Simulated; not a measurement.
# Cs2Br6Cd, r2SCAN: a self-consistent calculation at fixed positions

Program: an electronic-structure code (development build), plane waves with its own PAW datasets. The cell is a known structure type with other elements put in, then strained and with its atoms displaced. It was generated, and needn't be a real material.

## Input

Lengths are in Å, energies in eV and positions fractional. Keys for the starting density, mixing and convergence are left out.

```yaml
crystal:
  lattice:
    - [0.039228, 5.393905, 5.345247]
    - [5.369442, 0.033074, 5.351401]
    - [5.222576, 5.253194, 0.17994]
  atoms:
    - { symbol: Cs, position: [0.249461, 0.259299, 0.245912] }
    - { symbol: Cs, position: [0.753595, 0.766656, 0.725459] }
    - { symbol: Br, position: [0.756213, 0.230508, 0.231339] }
    - { symbol: Br, position: [0.211763, 0.772162, 0.238563] }
    - { symbol: Br, position: [0.224096, 0.776244, 0.765782] }
    - { symbol: Br, position: [0.788943, 0.231897, 0.775805] }
    - { symbol: Br, position: [0.238561, 0.248676, 0.758517] }
    - { symbol: Br, position: [0.779356, 0.749157, 0.254107] }
    - { symbol: Cd, position: [0.988573, 0.00919, 0.987105] }
kpoints:
  mp_grid: { grid: [3, 3, 3], shift: [0.5, 0.5, 0.5] }
magnetization:
  spin_polarized: false
scf:
  occupations: { method: fermi_dirac, width: 0.0854 }
  lower_state_search: "off"
hamiltonian:
  pseudopotentials: { kind: paw }
  xc: r2scan
basis:
  ecutwfc: 500
```

## Result

- Free energy: -36405.0505 eV per cell, -4045.0056 eV per atom (its zero depends on the PAW datasets)
- Energy extrapolated to zero smearing: -36404.9768 eV per cell
- Valence electrons: 80
- k-points at the start of the run: 14
- Spin: not polarised

Electrons near each atom are the smooth valence density's integral over a sphere (radii in Å: Cs 1.40, Br 1.40, Cd 1.40). The spheres may overlap, only waves up to 11 Å⁻¹ are summed, and the values aren't ionic charges.

| Atom | Electrons |
|---|---|
| Cs 1 | 6.69 |
| Cs 2 | 6.69 |
| Br 3 | 6.12 |
| Br 4 | 6.08 |
| Br 5 | 6.15 |
| Br 6 | 6.33 |
| Br 7 | 6.08 |
| Br 8 | 6.13 |
| Cd 9 | 19.36 |

Long-wave Fourier components of the smooth valence density, as its integral over the cell times exp(-iG·r), in electrons:

| h k l | d, Å | Re | Im |
|---|---|---|---|
| 1 1 1 | 6.194 | 23.8 | 1.47 |
| 0 1 0 | 6.142 | 21.1 | -1.08 |
| 1 0 0 | 6.131 | 23.2 | 1.24 |
| 0 0 1 | 5.917 | 19.4 | 1.28 |
| 1 0 1 | 5.304 | 16.1 | 1.86 |
| 0 1 1 | 5.273 | 16.0 | -0.53 |
| 1 1 0 | 5.254 | 15.6 | 2.13 |
| 2 1 1 | 3.797 | 16.7 | 4.94 |
| 1 2 1 | 3.790 | 16.1 | -0.28 |
| 1 -1 0 | 3.780 | 16.4 | 1.36 |
| 1 1 2 | 3.700 | 16.0 | 2.72 |
| 0 1 -1 | 3.672 | 15.3 | -4.36 |
| 1 0 -1 | 3.657 | 15.5 | -0.92 |
| 2 0 1 | 3.232 | 12.3 | 3.18 |

This state isn't known to be the ground state.
